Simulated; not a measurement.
# F6Rb2Sr, PBE: a self-consistent calculation at fixed positions

Program: an electronic-structure code (development build), plane waves with its own PAW datasets. The cell is a known structure type with other elements put in, then strained and with its atoms displaced. It was generated, and needn't be a real material.

## Input

Lengths are in Å, energies in eV and positions fractional. Keys for the starting density, mixing and convergence are left out.

```yaml
crystal:
  lattice:
    - [6.229632, -0.025558, -0.049]
    - [-3.13695, 5.431324, 0.057982]
    - [-0.038341, 0.030251, 4.832047]
  atoms:
    - { symbol: F, position: [0.160623, 0.821772, 0.214494] }
    - { symbol: F, position: [0.178053, 0.327871, 0.200502] }
    - { symbol: F, position: [0.678316, 0.841031, 0.216318] }
    - { symbol: F, position: [0.863938, 0.190898, 0.804013] }
    - { symbol: F, position: [0.326484, 0.151194, 0.797216] }
    - { symbol: F, position: [0.83602, 0.668876, 0.802117] }
    - { symbol: Rb, position: [0.350223, 0.681429, 0.679901] }
    - { symbol: Rb, position: [0.672182, 0.32813, 0.297917] }
    - { symbol: Sr, position: [0.996584, 0.985017, 0.979157] }
kpoints:
  mp_grid: { grid: [4, 4, 4], shift: [0.0, 0.5, 0.5] }
magnetization:
  spin_polarized: false
scf:
  occupations: { method: fermi_dirac }
  lower_state_search: "off"
hamiltonian:
  pseudopotentials: { kind: paw }
  xc: pbe
basis:
  ecutwfc: 420
```

## Result

- Free energy: -14930.6982 eV per cell, -1658.9665 eV per atom (its zero depends on the PAW datasets)
- Energy extrapolated to zero smearing: -14930.5398 eV per cell
- Valence electrons: 70
- k-points at the start of the run: 32
- Spin: not polarised

Electrons near each atom are the smooth valence density's integral over a sphere (radii in Å: F 0.96, Rb 1.40, Sr 1.40). The spheres may overlap, only waves up to 11 Å⁻¹ are summed, and the values aren't ionic charges.

| Atom | Electrons |
|---|---|
| F 1 | 6.63 |
| F 2 | 6.59 |
| F 3 | 6.63 |
| F 4 | 6.65 |
| F 5 | 6.65 |
| F 6 | 6.68 |
| Rb 7 | 7.45 |
| Rb 8 | 7.45 |
| Sr 9 | 9.11 |

Long-wave Fourier components of the smooth valence density, as its integral over the cell times exp(-iG·r), in electrons:

| h k l | d, Å | Re | Im |
|---|---|---|---|
| 1 -1 0 | 5.419 | 7.40 | -0.64 |
| 0 1 0 | 5.418 | 7.79 | 0.78 |
| 1 0 0 | 5.382 | 8.50 | -0.15 |
| 0 0 1 | 4.831 | 13.3 | 0.16 |
| 1 -1 -1 | 3.642 | 7.89 | -1.77 |
| 0 1 1 | 3.628 | 9.92 | -0.37 |
| 1 0 -1 | 3.608 | 10.8 | -0.72 |
| 0 1 -1 | 3.584 | 6.84 | -1.75 |
| 1 0 1 | 3.582 | 9.21 | 1.73 |
| 1 -1 1 | 3.571 | 10.9 | -0.40 |
| 1 -2 0 | 3.136 | 2.46 | -0.93 |
| 2 -1 0 | 3.114 | 2.44 | -0.43 |
| 1 1 0 | 3.114 | 2.07 | -1.30 |
| 2 -2 0 | 2.710 | -14.0 | 0.94 |

This state isn't known to be the ground state.
